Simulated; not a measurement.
# Au2Pd, PBE: a self-consistent calculation at fixed positions

Program: an electronic-structure code (development build), plane waves with its own PAW datasets. The cell is a known structure type with other elements put in, at an estimated volume. It was generated, and needn't be a real material.

## Input

Lengths are in Å, energies in eV and positions fractional. Keys for the starting density, mixing and convergence are left out.

```yaml
crystal:
  lattice:
    - [4.50043052, 0.0, 0.0]
    - [-2.25021576, 3.89749025, 0.0]
    - [0.0, 0.0, 2.94193439]
  atoms:
    - { symbol: Au, position: [0.3333, 0.6667, 0.45] }
    - { symbol: Au, position: [0.6667, 0.3333, 0.55] }
    - { symbol: Pd, position: [0.0, 0.0, 0.0], spin: 1, spin_axis: [1.0, 0.0, 0.0] }
kpoints:
  mp_grid: { grid: [5, 5, 6], shift: [0.0, 0.0, 0.0] }
magnetization:
  noncollinear: true
  spin_orbit: false
  spin_spiral: { q: [0.0, 0.0, 0.0] }
scf:
  occupations: { method: gaussian, width: 0.0289 }
hamiltonian:
  pseudopotentials: { kind: paw }
  xc: pbe
basis:
  ecutwfc: 420
```

## Result

- Free energy: -33271.3823 eV per cell, -11090.4608 eV per atom (its zero depends on the PAW datasets)
- Energy extrapolated to zero smearing: -33271.3814 eV per cell
- Valence electrons: 56
- k-points at the start of the run: 48
- Spin: spinor wavefunctions, with every site's spin moment under 0.01 μB

Electrons near each atom are the smooth valence density's integral over a sphere (radii in Å: Au 1.40, Pd 1.40). The spheres may overlap, only waves up to 11 Å⁻¹ are summed, and the values aren't ionic charges.

| Atom | Electrons |
|---|---|
| Au 1 | 17.92 |
| Au 2 | 17.92 |
| Pd 3 | 17.15 |

Long-wave Fourier components of the smooth valence density, as its integral over the cell times exp(-iG·r), in electrons:

| h k l | d, Å | Re | Im |
|---|---|---|---|
| 1 0 0 | 3.897 | -0.30 | 0.00 |
| 0 1 0 | 3.897 | -0.30 | 0.00 |
| 1 -1 0 | 3.897 | -0.32 | 0.00 |
| 0 0 1 | 2.942 | -10.4 | 0.00 |
| 0 1 1 | 2.348 | 22.5 | 0.00 |
| 0 1 -1 | 2.348 | 12.9 | 0.00 |
| 1 0 1 | 2.348 | 12.9 | 0.00 |
| 1 0 -1 | 2.348 | 22.5 | 0.00 |
| 1 -1 1 | 2.348 | 22.5 | 0.00 |
| 1 -1 -1 | 2.348 | 12.9 | 0.00 |
| 1 1 0 | 2.250 | 25.6 | 0.00 |
| 2 -1 0 | 2.250 | 25.6 | 0.00 |
| 1 -2 0 | 2.250 | 25.6 | 0.00 |
| 2 0 0 | 1.949 | 0.40 | 0.00 |

This state isn't known to be the ground state.
